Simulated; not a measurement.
# NaBeH3, PBE: a self-consistent calculation at fixed positions

Program: an electronic-structure code (development build), plane waves with its own PAW datasets. The cell is strained, with displaced atoms. It was generated, and needn't be a real material.

## Input

Lengths are in Å, energies in eV and positions fractional. Keys for the starting density, mixing and convergence are left out.

```yaml
crystal:
  lattice:
    - [3.1513, 0.01082, 0.067345]
    - [0.01082, 3.278614, -0.029924]
    - [0.067345, -0.029924, 3.2175]
  atoms:
    - { symbol: Na, position: [0.497246, 0.502118, 0.491905] }
    - { symbol: Be, position: [0.994565, 0.003369, 0.986981] }
    - { symbol: H, position: [0.979015, 0.996342, 0.502832] }
    - { symbol: H, position: [0.498392, 0.976032, 0.007596] }
    - { symbol: H, position: [0.008716, 0.482467, 0.982571] }
kpoints:
  mp_grid: { grid: [6, 6, 6], shift: [0.5, 0.5, 0.5] }
magnetization:
  spin_polarized: false
scf:
  occupations: { method: fermi_dirac }
  lower_state_search: "off"
hamiltonian:
  pseudopotentials: { kind: paw }
  xc: pbe
basis:
  ecutwfc: 420
```

## Result

- Free energy: -1626.8968 eV per cell, -325.3794 eV per atom (its zero depends on the PAW datasets)
- Energy extrapolated to zero smearing: -1626.8968 eV per cell
- Valence electrons: 14
- k-points at the start of the run: 108
- Spin: not polarised

Electrons near each atom are the smooth valence density's integral over a sphere (radii in Å: Na 1.40, Be 1.31, H 0.66). The spheres may overlap, only waves up to 11 Å⁻¹ are summed, and the values aren't ionic charges.

| Atom | Electrons |
|---|---|
| Na 1 | 8.55 |
| Be 2 | 2.36 |
| H 3 | 0.73 |
| H 4 | 0.74 |
| H 5 | 0.72 |

Long-wave Fourier components of the smooth valence density, as its integral over the cell times exp(-iG·r), in electrons:

| h k l | d, Å | Re | Im |
|---|---|---|---|
| 0 1 0 | 3.278 | -5.42 | 0.11 |
| 0 0 1 | 3.215 | -5.40 | -0.22 |
| 1 0 0 | 3.149 | -5.40 | -0.04 |
| 0 1 -1 | 2.317 | 5.42 | -0.34 |
| 1 0 1 | 2.299 | 5.40 | 0.42 |
| 1 1 0 | 2.279 | 5.38 | -0.03 |
| 0 1 1 | 2.274 | 5.38 | 0.15 |
| 1 -1 0 | 2.263 | 5.36 | 0.45 |
| 1 0 -1 | 2.204 | 5.24 | -0.41 |
| 1 -1 1 | 1.889 | -6.43 | -0.31 |
| 1 1 1 | 1.875 | -6.39 | -0.46 |
| 1 1 -1 | 1.844 | -6.29 | 0.07 |
| 1 -1 -1 | 1.814 | -6.18 | 0.21 |
| 0 2 0 | 1.639 | 5.43 | 0.09 |

This state isn't known to be the ground state.
